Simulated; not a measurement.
# IrO6Sc2Y, r2SCAN: a self-consistent calculation at fixed positions

Program: an electronic-structure code (development build), plane waves with its own PAW datasets. The cell is a known structure type with other elements put in, at an estimated volume. It was generated, and needn't be a real material.

## Input

Lengths are in Å, energies in eV and positions fractional. Keys for the starting density, mixing and convergence are left out.

```yaml
crystal:
  lattice:
    - [0.0, 3.915579, 3.915579]
    - [3.915579, 0.0, 3.915579]
    - [3.915579, 3.915579, 0.0]
  atoms:
    - { symbol: Ir, position: [0.5, 0.5, 0.5] }
    - { symbol: O, position: [0.7326, 0.2674, 0.2674] }
    - { symbol: O, position: [0.2674, 0.7326, 0.2674] }
    - { symbol: O, position: [0.2674, 0.7326, 0.7326] }
    - { symbol: O, position: [0.7326, 0.2674, 0.7326] }
    - { symbol: O, position: [0.2674, 0.2674, 0.7326] }
    - { symbol: O, position: [0.7326, 0.7326, 0.2674] }
    - { symbol: Sc, position: [0.25, 0.25, 0.25] }
    - { symbol: Sc, position: [0.75, 0.75, 0.75] }
    - { symbol: "Y", position: [0.0, 0.0, 0.0] }
kpoints:
  mp_grid: { grid: [4, 4, 4], shift: [0.0, 0.0, 0.0] }
magnetization:
  spin_polarized: false
scf:
  occupations: { method: cold, width: 0.0181 }
  lower_state_search: "off"
hamiltonian:
  pseudopotentials: { kind: paw }
  xc: r2scan
basis:
  ecutwfc: 500
```

## Result

- Free energy: -23504.7486 eV per cell, -2350.4749 eV per atom (its zero depends on the PAW datasets)
- Energy extrapolated to zero smearing: -23504.7484 eV per cell
- Valence electrons: 86
- k-points at the start of the run: 8
- Spin: not polarised

Electrons near each atom are the smooth valence density's integral over a sphere (radii in Å: Ir 1.40, O 0.95, Sc 1.40, Y 1.40). The spheres may overlap, only waves up to 11 Å⁻¹ are summed, and the values aren't ionic charges.

| Atom | Electrons |
|---|---|
| Ir 1 | 18.40 |
| O 2 | 5.86 |
| O 3 | 5.86 |
| O 4 | 5.86 |
| O 5 | 5.86 |
| O 6 | 5.86 |
| O 7 | 5.86 |
| Sc 8 | 9.09 |
| Sc 9 | 9.09 |
| Y 10 | 9.72 |

Long-wave Fourier components of the smooth valence density, as its integral over the cell times exp(-iG·r), in electrons:

| h k l | d, Å | Re | Im |
|---|---|---|---|
| 0 1 0 | 4.521 | -8.84 | 0.00 |
| 1 0 0 | 4.521 | -8.84 | 0.00 |
| 0 0 1 | 4.521 | -8.84 | 0.00 |
| 1 1 1 | 4.521 | -8.84 | 0.00 |
| 1 1 0 | 3.916 | 14.5 | 0.00 |
| 0 1 1 | 3.916 | 14.5 | 0.00 |
| 1 0 1 | 3.916 | 14.5 | 0.00 |
| 0 1 -1 | 2.769 | 17.3 | 0.00 |
| 1 0 -1 | 2.769 | 17.3 | 0.00 |
| 1 2 1 | 2.769 | 17.3 | 0.00 |
| 1 -1 0 | 2.769 | 17.3 | 0.00 |
| 2 1 1 | 2.769 | 17.3 | 0.00 |
| 1 1 2 | 2.769 | 17.3 | 0.00 |
| 1 2 0 | 2.361 | -2.87 | 0.00 |

This state isn't known to be the ground state.
